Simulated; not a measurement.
# Co4Bi8Cs8, PBE: a self-consistent calculation at fixed positions

Program: an electronic-structure code (development build), plane waves with its own PAW datasets. The cell is a slab in vacuum. It was generated, and needn't be a real material.

## Input

Lengths are in Å, energies in eV and positions fractional. Keys for the starting density, mixing and convergence are left out.

```yaml
crystal:
  lattice:
    - [8.987018, 0.0, 0.0]
    - [3.40372, -6.962212, 0.0]
    - [0.0, 0.0, 28.67809756]
  atoms:
    - { symbol: Co, position: [0.983991, 0.02431, 0.29639344] }
    - { symbol: Co, position: [0.616312, 0.191513, 0.51679405] }
    - { symbol: Co, position: [0.844718, 0.073415, 0.40591159] }
    - { symbol: Co, position: [0.460444, 0.269646, 0.6189581] }
    - { symbol: Bi, position: [0.599984, 0.377038, 0.43994159] }
    - { symbol: Bi, position: [0.181657, 0.566626, 0.64284078] }
    - { symbol: Bi, position: [0.880653, 0.866728, 0.47717286] }
    - { symbol: Bi, position: [0.529336, 0.037307, 0.70061089] }
    - { symbol: Bi, position: [0.047516, 0.147454, 0.37818959] }
    - { symbol: Bi, position: [0.664861, 0.367909, 0.59149133] }
    - { symbol: Bi, position: [0.734277, 0.971706, 0.33242424] }
    - { symbol: Bi, position: [0.381181, 0.109262, 0.55023484] }
    - { symbol: Cs, position: [0.975326, 0.345303, 0.49097123] }
    - { symbol: Cs, position: [0.657213, 0.487443, 0.70360656] }
    - { symbol: Cs, position: [0.489833, 0.931758, 0.42465286] }
    - { symbol: Cs, position: [0.108772, 0.107341, 0.6423713] }
    - { symbol: Cs, position: [0.631381, 0.495708, 0.3115585] }
    - { symbol: Cs, position: [0.28662, 0.710469, 0.53221905] }
    - { symbol: Cs, position: [0.134289, 0.569922, 0.38579102] }
    - { symbol: Cs, position: [0.780467, 0.72104, 0.59567172] }
kpoints:
  mp_grid: { grid: [3, 3, 1], shift: [0.5, 0.0, 0.0] }
magnetization:
  spin_polarized: false
scf:
  occupations: { method: fermi_dirac, width: 0.0509 }
  lower_state_search: "off"
hamiltonian:
  pseudopotentials: { kind: paw }
  xc: pbe
efield:
  axis: 3
  dipole_correction: true
basis:
  ecutwfc: 420
```

## Result

- Free energy: -165037.7362 eV per cell, -8251.8868 eV per atom (its zero depends on the PAW datasets)
- Energy extrapolated to zero smearing: -165037.5956 eV per cell
- Valence electrons: 260
- k-points at the start of the run: 5
- Spin: not polarised

Electrons near each atom are the smooth valence density's integral over a sphere (radii in Å: Co 1.39, Bi 1.40, Cs 1.40). The spheres may overlap, only waves up to 11 Å⁻¹ are summed, and the values aren't ionic charges.

| Atom | Electrons |
|---|---|
| Co 1 | 16.15 |
| Co 2 | 16.40 |
| Co 3 | 16.89 |
| Co 4 | 16.56 |
| Bi 5 | 12.94 |
| Bi 6 | 12.85 |
| Bi 7 | 12.95 |
| Bi 8 | 12.77 |
| Bi 9 | 13.05 |
| Bi 10 | 13.03 |
| Bi 11 | 12.91 |
| Bi 12 | 12.95 |
| Cs 13 | 6.72 |
| Cs 14 | 6.70 |
| Cs 15 | 6.72 |
| Cs 16 | 6.70 |
| Cs 17 | 6.68 |
| Cs 18 | 6.71 |
| Cs 19 | 6.70 |
| Cs 20 | 6.72 |

Long-wave Fourier components of the smooth valence density, as its integral over the cell times exp(-iG·r), in electrons:

| h k l | d, Å | Re | Im |
|---|---|---|---|
| 0 0 1 | 28.678 | -186 | -1.06 |
| 0 0 2 | 14.339 | 40.8 | -0.96 |
| 0 0 3 | 9.559 | 44.1 | 4.65 |
| 1 0 0 | 8.074 | -15.4 | 43.5 |
| 1 0 1 | 7.772 | 38.4 | -77.9 |
| 1 0 -1 | 7.772 | -9.68 | 17.2 |
| 0 0 4 | 7.170 | -32.6 | -4.01 |
| 1 0 2 | 7.035 | -44.3 | 56.7 |
| 1 0 -2 | 7.035 | 17.5 | -40.5 |
| 1 1 0 | 7.011 | 34.1 | 48.4 |
| 0 1 0 | 6.962 | 41.1 | -55.0 |
| 1 1 1 | 6.811 | -32.3 | -74.5 |
| 1 1 -1 | 6.811 | -14.2 | -5.24 |
| 0 1 1 | 6.766 | -17.6 | 10.7 |

This state isn't known to be the ground state.
